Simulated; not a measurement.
# SiCs2O6, PBE: a self-consistent calculation at fixed positions

Program: an electronic-structure code (development build), plane waves with its own PAW datasets. The cell is a known structure type with other elements put in, at an estimated volume. It was generated, and needn't be a real material.

## Input

Lengths are in Å, energies in eV and positions fractional. Keys for the starting density, mixing and convergence are left out.

```yaml
crystal:
  lattice:
    - [0.0, 4.291096, 4.291096]
    - [4.291096, 0.0, 4.291096]
    - [4.291096, 4.291096, 0.0]
  atoms:
    - { symbol: Si, position: [0.0, 0.0, 0.0] }
    - { symbol: Cs, position: [0.25, 0.25, 0.25] }
    - { symbol: Cs, position: [0.75, 0.75, 0.75] }
    - { symbol: O, position: [0.79, 0.21, 0.21] }
    - { symbol: O, position: [0.21, 0.79, 0.21] }
    - { symbol: O, position: [0.21, 0.79, 0.79] }
    - { symbol: O, position: [0.79, 0.21, 0.79] }
    - { symbol: O, position: [0.21, 0.21, 0.79] }
    - { symbol: O, position: [0.79, 0.79, 0.21] }
kpoints:
  mp_grid: { grid: [4, 4, 4], shift: [0.0, 0.0, 0.0] }
magnetization:
  spin_polarized: false
scf:
  occupations: { method: gaussian, width: 0.0168 }
  lower_state_search: "off"
hamiltonian:
  pseudopotentials: { kind: paw }
  xc: pbe
basis:
  ecutwfc: 420
```

## Result

- Free energy: -15372.9358 eV per cell, -1708.1040 eV per atom (its zero depends on the PAW datasets)
- Energy extrapolated to zero smearing: -15372.9357 eV per cell
- Valence electrons: 58
- k-points at the start of the run: 8
- Spin: not polarised

Electrons near each atom are the smooth valence density's integral over a sphere (radii in Å: Si 1.40, Cs 1.40, O 0.95). The spheres may overlap, only waves up to 11 Å⁻¹ are summed, and the values aren't ionic charges.

| Atom | Electrons |
|---|---|
| Si 1 | 6.19 |
| Cs 2 | 6.72 |
| Cs 3 | 6.72 |
| O 4 | 5.43 |
| O 5 | 5.43 |
| O 6 | 5.43 |
| O 7 | 5.43 |
| O 8 | 5.43 |
| O 9 | 5.43 |

Long-wave Fourier components of the smooth valence density, as its integral over the cell times exp(-iG·r), in electrons:

| h k l | d, Å | Re | Im |
|---|---|---|---|
| 0 0 1 | 4.955 | 10.3 | 0.00 |
| 0 1 0 | 4.955 | 10.3 | 0.00 |
| 1 0 0 | 4.955 | 10.3 | 0.00 |
| 1 1 1 | 4.955 | 10.3 | 0.00 |
| 0 1 1 | 4.291 | 3.49 | 0.00 |
| 1 0 1 | 4.291 | 3.49 | 0.00 |
| 1 1 0 | 4.291 | 3.49 | 0.00 |
| 0 1 -1 | 3.034 | 0.56 | 0.00 |
| 1 0 -1 | 3.034 | 0.56 | 0.00 |
| 1 1 2 | 3.034 | 0.56 | 0.00 |
| 1 2 1 | 3.034 | 0.56 | 0.00 |
| 1 -1 0 | 3.034 | 0.56 | 0.00 |
| 2 1 1 | 3.034 | 0.56 | 0.00 |
| 0 1 2 | 2.588 | -0.85 | 0.00 |

This state isn't known to be the ground state.
